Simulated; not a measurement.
# C2Cl6F6Si2, r2SCAN: a self-consistent calculation at fixed positions

Program: an electronic-structure code (development build), plane waves with its own PAW datasets. The cell matches entry 7221523 of the Crystallography Open Database, at 0.991 times its volume per atom.

## Input

Lengths are in Å, energies in eV and positions fractional. Keys for the starting density, mixing and convergence are left out.

```yaml
crystal:
  lattice:
    - [5.804882, 4.677706, 0.0]
    - [5.804882, -4.677706, 0.0]
    - [0.294631, 0.0, -6.201691]
  atoms:
    - { symbol: C, position: [0.3542, 0.3542, 0.2408] }
    - { symbol: C, position: [0.6458, 0.6458, 0.7592] }
    - { symbol: Cl, position: [0.3005, 0.9488, 0.19383] }
    - { symbol: Cl, position: [0.0512, 0.6995, 0.80617] }
    - { symbol: Cl, position: [0.6995, 0.0512, 0.80617] }
    - { symbol: Cl, position: [0.9488, 0.3005, 0.19383] }
    - { symbol: F, position: [0.37036, 0.37036, 0.0265] }
    - { symbol: F, position: [0.62964, 0.62964, 0.9735] }
    - { symbol: Cl, position: [0.17275, 0.17275, 0.6389] }
    - { symbol: Cl, position: [0.82725, 0.82725, 0.3611] }
    - { symbol: Si, position: [0.19175, 0.19175, 0.31805] }
    - { symbol: Si, position: [0.80825, 0.80825, 0.68195] }
    - { symbol: F, position: [0.52016, 0.29056, 0.3157] }
    - { symbol: F, position: [0.70944, 0.47984, 0.6843] }
    - { symbol: F, position: [0.47984, 0.70944, 0.6843] }
    - { symbol: F, position: [0.29056, 0.52016, 0.3157] }
kpoints:
  mp_grid: { grid: [3, 3, 3], shift: [0.0, 0.0, 0.0] }
magnetization:
  spin_polarized: false
scf:
  occupations: { method: gaussian, width: 0.0462 }
  lower_state_search: "off"
hamiltonian:
  pseudopotentials: { kind: paw }
  xc: r2scan
basis:
  ecutwfc: 500
```

## Result

- Free energy: -13148.4916 eV per cell, -821.7807 eV per atom (its zero depends on the PAW datasets)
- Energy extrapolated to zero smearing: -13148.4916 eV per cell
- Valence electrons: 100
- k-points at the start of the run: 10
- Spin: not polarised

Electrons near each atom are the smooth valence density's integral over a sphere (radii in Å: C 1.06, Cl 1.28, F 0.96, Si 1.40). The spheres may overlap, only waves up to 11 Å⁻¹ are summed, and the values aren't ionic charges.

| Atom | Electrons |
|---|---|
| C 1 | 5.81 |
| C 2 | 5.81 |
| Cl 3 | 6.33 |
| Cl 4 | 6.33 |
| Cl 5 | 6.33 |
| Cl 6 | 6.33 |
| F 7 | 6.90 |
| F 8 | 6.90 |
| Cl 9 | 6.33 |
| Cl 10 | 6.33 |
| Si 11 | 4.67 |
| Si 12 | 4.67 |
| F 13 | 6.91 |
| F 14 | 6.91 |
| F 15 | 6.91 |
| F 16 | 6.91 |

Long-wave Fourier components of the smooth valence density, as the integral over the cell of the density times exp(-iG·r), in electrons:

| h k l | d, Å | Re | Im |
|---|---|---|---|
| 0 1 0 | 7.281 | -14.2 | 0.00 |
| 1 0 0 | 7.281 | -14.2 | 0.00 |
| 0 0 1 | 6.202 | 0.98 | 0.00 |
| 1 1 0 | 5.798 | -3.14 | 0.00 |
| 0 1 1 | 4.792 | -22.8 | 0.00 |
| 1 0 1 | 4.792 | -22.8 | 0.00 |
| 1 -1 0 | 4.678 | 23.9 | 0.00 |
| 0 1 -1 | 4.653 | 14.7 | 0.00 |
| 1 0 -1 | 4.653 | 14.7 | 0.00 |
| 1 1 1 | 4.339 | 13.9 | 0.00 |
| 1 1 -1 | 4.139 | -13.4 | 0.00 |
| 1 -1 1 | 3.735 | 0.11 | 0.00 |
| 1 -1 -1 | 3.735 | 0.11 | 0.00 |
| 0 2 0 | 3.641 | -8.08 | 0.00 |

This state isn't known to be the ground state.
